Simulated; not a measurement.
# SmP, r2SCAN: a self-consistent calculation at fixed positions

Program: an electronic-structure code (development build), plane waves with its own PAW datasets. The cell is strained, with displaced atoms. It was generated, and needn't be a real material.

## Input

Lengths are in Å, energies in eV and positions fractional. Keys for the starting density, mixing and convergence are left out.

```yaml
crystal:
  lattice:
    - [-0.012012, 2.92188, 2.937988]
    - [2.910902, -0.004637, 2.930614]
    - [2.904772, 2.908375, 0.001493]
  atoms:
    - { symbol: Sm, position: [0.017409, 0.965524, 0.990758] }
    - { symbol: P, position: [0.506555, 0.529946, 0.40543] }
kpoints:
  mp_grid: { grid: [5, 5, 5], shift: [0.5, 0.0, 0.0] }
magnetization:
  spin_polarized: true
scf:
  occupations: { method: fermi_dirac }
hamiltonian:
  pseudopotentials: { kind: paw }
  xc: r2scan
basis:
  ecutwfc: 500
```

## Result

- Free energy: -9020.1579 eV per cell, -4510.0790 eV per atom (its zero depends on the PAW datasets)
- Energy extrapolated to zero smearing: -9020.1310 eV per cell
- Valence electrons: 21
- k-points at the start of the run: 63
- Spin: collinear
- Total spin moment of the cell: about 5.1 μB

Electrons near each atom are the smooth valence density's integral over a sphere (radii in Å: Sm 1.40, P 1.39). The spheres may overlap, only waves up to 11 Å⁻¹ are summed, and the values aren't ionic charges. The spin moments are the program's own, from other spheres that don't overlap.

| Atom | Electrons | Spin moment, μB |
|---|---|---|
| Sm 1 | 13.67 | 5.16 |
| P 2 | 4.62 | -0.16 |

Long-wave Fourier components of the smooth valence density, as the integral over the cell of the density times exp(-iG·r), in electrons:

| h k l | d, Å | Re | Im |
|---|---|---|---|
| 1 0 0 | 3.386 | 7.20 | -0.96 |
| 0 1 0 | 3.375 | 7.07 | 2.53 |
| 1 1 1 | 3.368 | 7.26 | 0.73 |
| 0 0 1 | 3.365 | 7.64 | -0.79 |
| 1 1 0 | 2.933 | 10.1 | 0.48 |
| 1 0 1 | 2.917 | 9.83 | 0.53 |
| 0 1 1 | 2.914 | 9.67 | 2.97 |
| 2 1 1 | 2.072 | 5.73 | 0.42 |
| 1 0 -1 | 2.069 | 5.63 | -1.12 |
| 1 -1 0 | 2.068 | 5.46 | -1.66 |
| 0 1 -1 | 2.066 | 5.56 | 0.58 |
| 1 2 1 | 2.065 | 5.36 | 2.07 |
| 1 1 2 | 2.055 | 5.40 | 1.48 |
| 2 1 0 | 1.770 | 4.07 | -0.02 |

This state isn't known to be the ground state. An open f shell has many self-consistent states, and a run often ends in a higher one.
